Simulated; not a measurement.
# Ti2P2, a composed functional: a self-consistent calculation at fixed positions

Program: an electronic-structure code (development build), plane waves with its own PAW datasets. The cell is a known structure type with other elements put in, at an estimated volume. It was generated, and needn't be a real material.

## Input

Lengths are in Å, energies in eV and positions fractional. Keys for the starting density, mixing and convergence are left out.

```yaml
crystal:
  lattice:
    - [2.35884397, 2.35884397, 4.71768794]
    - [4.71768794, 2.35884397, 2.35884397]
    - [2.35884397, 4.71768794, 2.35884397]
  atoms:
    - { symbol: Ti, position: [0.25, 0.25, 0.25] }
    - { symbol: Ti, position: [0.75, 0.75, 0.75] }
    - { symbol: P, position: [0.0, 0.0, 0.0] }
    - { symbol: P, position: [0.5, 0.5, 0.5] }
kpoints:
  mp_grid: { grid: [6, 6, 6], shift: [0.5, 0.5, 0.5] }
magnetization:
  spin_polarized: false
scf:
  occupations: { method: fermi_dirac }
hamiltonian:
  pseudopotentials: { kind: paw }
  xc:
    exchange: { pbe: { weight: 1.0, kappa: 0.653, mu: 0.2765 } }
    correlation: { pbesol: 1.0 }
basis:
  ecutwfc: 420
```

## Result

- Free energy: -6568.8881 eV per cell, -1642.2220 eV per atom (its zero depends on the PAW datasets)
- Energy extrapolated to zero smearing: -6568.8605 eV per cell
- Valence electrons: 34
- k-points at the start of the run: 28
- Spin: not polarised

Electrons near each atom are the smooth valence density's integral over a sphere (radii in Å: Ti 1.40, P 1.39). The spheres may overlap, only waves up to 11 Å⁻¹ are summed, and the values aren't ionic charges.

| Atom | Electrons |
|---|---|
| Ti 1 | 11.60 |
| Ti 2 | 11.60 |
| P 3 | 5.27 |
| P 4 | 5.27 |

Long-wave Fourier components of the smooth valence density, as the integral over the cell of the density times exp(-iG·r), in electrons:

| h k l | d, Å | Re | Im |
|---|---|---|---|
| 0 1 1 | 2.724 | -10.6 | 0.00 |
| 1 0 1 | 2.724 | -10.6 | 0.00 |
| 1 1 0 | 2.724 | -10.6 | 0.00 |
| 2 2 2 | 2.724 | -10.6 | 0.00 |
| 1 1 2 | 2.359 | 13.6 | 0.00 |
| 1 2 1 | 2.359 | 13.6 | 0.00 |
| 2 1 1 | 2.359 | 13.6 | 0.00 |
| 0 1 -1 | 1.668 | 7.21 | 0.00 |
| 1 0 -1 | 1.668 | 7.21 | 0.00 |
| 1 -1 0 | 1.668 | 7.21 | 0.00 |
| 3 3 2 | 1.668 | 7.22 | 0.00 |
| 2 3 3 | 1.668 | 7.22 | 0.00 |
| 3 2 3 | 1.668 | 7.22 | 0.00 |
| 0 0 2 | 1.422 | -5.84 | 0.00 |

This state isn't known to be the ground state.
